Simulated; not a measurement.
# PrIr3, PBE: a self-consistent calculation at fixed positions

Program: an electronic-structure code (development build), plane waves with its own PAW datasets. The cell is a known structure type with other elements put in, at an estimated volume. It was generated, and needn't be a real material.

## Input

Lengths are in Å, energies in eV and positions fractional. Keys for the starting density, mixing and convergence are left out.

```yaml
crystal:
  lattice:
    - [4.25342, 0.0, 0.0]
    - [0.0, 4.25342, 0.0]
    - [0.0, 0.0, 4.25342]
  atoms:
    - { symbol: Pr, position: [0.0, 0.0, 0.0] }
    - { symbol: Ir, position: [0.0, 0.5, 0.5] }
    - { symbol: Ir, position: [0.5, 0.0, 0.5] }
    - { symbol: Ir, position: [0.5, 0.5, 0.0] }
kpoints:
  mp_grid: { grid: [4, 4, 4], shift: [0.5, 0.5, 0.5] }
magnetization:
  spin_polarized: false
scf:
  occupations: { method: fermi_dirac, width: 0.0283 }
  lower_state_search: "off"
hamiltonian:
  pseudopotentials: { kind: paw }
  xc: pbe
basis:
  ecutwfc: 420
```

## Result

- Free energy: -42741.3917 eV per cell, -10685.3479 eV per atom (its zero depends on the PAW datasets)
- Energy extrapolated to zero smearing: -42741.3783 eV per cell
- Valence electrons: 64
- k-points at the start of the run: 4
- Spin: not polarised

Electrons near each atom are the smooth valence density's integral over a sphere (radii in Å: Pr 1.40, Ir 1.40). The spheres may overlap, only waves up to 11 Å⁻¹ are summed, and the values aren't ionic charges.

| Atom | Electrons |
|---|---|
| Pr 1 | 10.58 |
| Ir 2 | 15.72 |
| Ir 3 | 15.72 |
| Ir 4 | 15.72 |

Long-wave Fourier components of the smooth valence density, as the integral over the cell of the density times exp(-iG·r), in electrons:

| h k l | d, Å | Re | Im |
|---|---|---|---|
| 0 0 1 | 4.253 | -4.59 | 0.00 |
| 0 1 0 | 4.253 | -4.59 | 0.00 |
| 1 0 0 | 4.253 | -4.59 | 0.00 |
| 0 1 1 | 3.008 | -4.39 | 0.00 |
| 0 1 -1 | 3.008 | -4.39 | 0.00 |
| 1 0 1 | 3.008 | -4.39 | 0.00 |
| 1 0 -1 | 3.008 | -4.39 | 0.00 |
| 1 1 0 | 3.008 | -4.39 | 0.00 |
| 1 -1 0 | 3.008 | -4.39 | 0.00 |
| 1 1 1 | 2.456 | 27.3 | 0.00 |
| 1 1 -1 | 2.456 | 27.3 | 0.00 |
| 1 -1 1 | 2.456 | 27.3 | 0.00 |
| 1 -1 -1 | 2.456 | 27.3 | 0.00 |
| 0 0 2 | 2.127 | 21.7 | 0.00 |

This state isn't known to be the ground state. Spin polarisation was switched off, and a magnetic state may lie much lower.
